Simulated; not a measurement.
# YbP, r2SCAN0: a self-consistent calculation at fixed positions

Program: an electronic-structure code (development build), plane waves with its own PAW datasets. The cell is a known structure type with other elements put in, then strained and with its atoms displaced. It was generated, and needn't be a real material.

## Input

Lengths are in Å, energies in eV and positions fractional. Keys for the starting density, mixing and convergence are left out.

```yaml
crystal:
  lattice:
    - [-0.002291, 2.726085, 2.728903]
    - [2.72823, -0.002574, 2.729185]
    - [2.719263, 2.717401, 0.006393]
  atoms:
    - { symbol: Yb, position: [0.999739, 0.982732, 0.002943] }
    - { symbol: P, position: [0.496029, 0.503491, 0.493483] }
kpoints:
  mp_grid: { grid: [3, 3, 4], shift: [0, 0, 0] }
magnetization:
  spin_polarized: false
scf:
  occupations: { method: gaussian, width: 0.0856 }
hamiltonian:
  pseudopotentials: { kind: paw }
  xc: r2scan0
basis:
  ecutwfc: 500
```

## Result

The hybrid ran on the mesh above. Its free energy and density were then corrected to a 6×6×6 mesh, by adding the change that an r2SCAN run showed between the two meshes.

- Free energy: -14561.2356 eV per cell, -7280.6178 eV per atom (its zero depends on the PAW datasets)
- Valence electrons: 29
- k-points at the start of the run: 19
- Spin: not polarised

Electrons near each atom are the smooth valence density's integral over a sphere (radii in Å: Yb 1.40, P 1.39). The spheres may overlap, only waves up to 11 Å⁻¹ are summed, and the values aren't ionic charges.

| Atom | Electrons |
|---|---|
| Yb 1 | 22.23 |
| P 2 | 4.69 |

Long-wave Fourier components of the smooth valence density, as its integral over the cell times exp(-iG·r), in electrons:

| h k l | d, Å | Re | Im |
|---|---|---|---|
| 0 1 0 | 3.151 | 14.8 | 1.89 |
| 1 0 0 | 3.150 | 14.9 | -0.02 |
| 1 1 1 | 3.147 | 14.8 | 1.46 |
| 0 0 1 | 3.137 | 14.9 | -0.40 |
| 1 1 0 | 2.726 | 16.9 | 1.70 |
| 0 1 1 | 2.725 | 16.9 | 1.42 |
| 1 0 1 | 2.723 | 16.9 | -0.16 |
| 1 -1 0 | 1.930 | 11.6 | -1.21 |
| 1 2 1 | 1.929 | 11.4 | 2.28 |
| 2 1 1 | 1.929 | 11.6 | 1.08 |
| 1 0 -1 | 1.925 | 11.6 | 0.23 |
| 0 1 -1 | 1.924 | 11.5 | 1.43 |
| 1 1 2 | 1.922 | 11.5 | 0.85 |
| 0 2 1 | 1.646 | 9.25 | 1.84 |

This state isn't known to be the ground state.
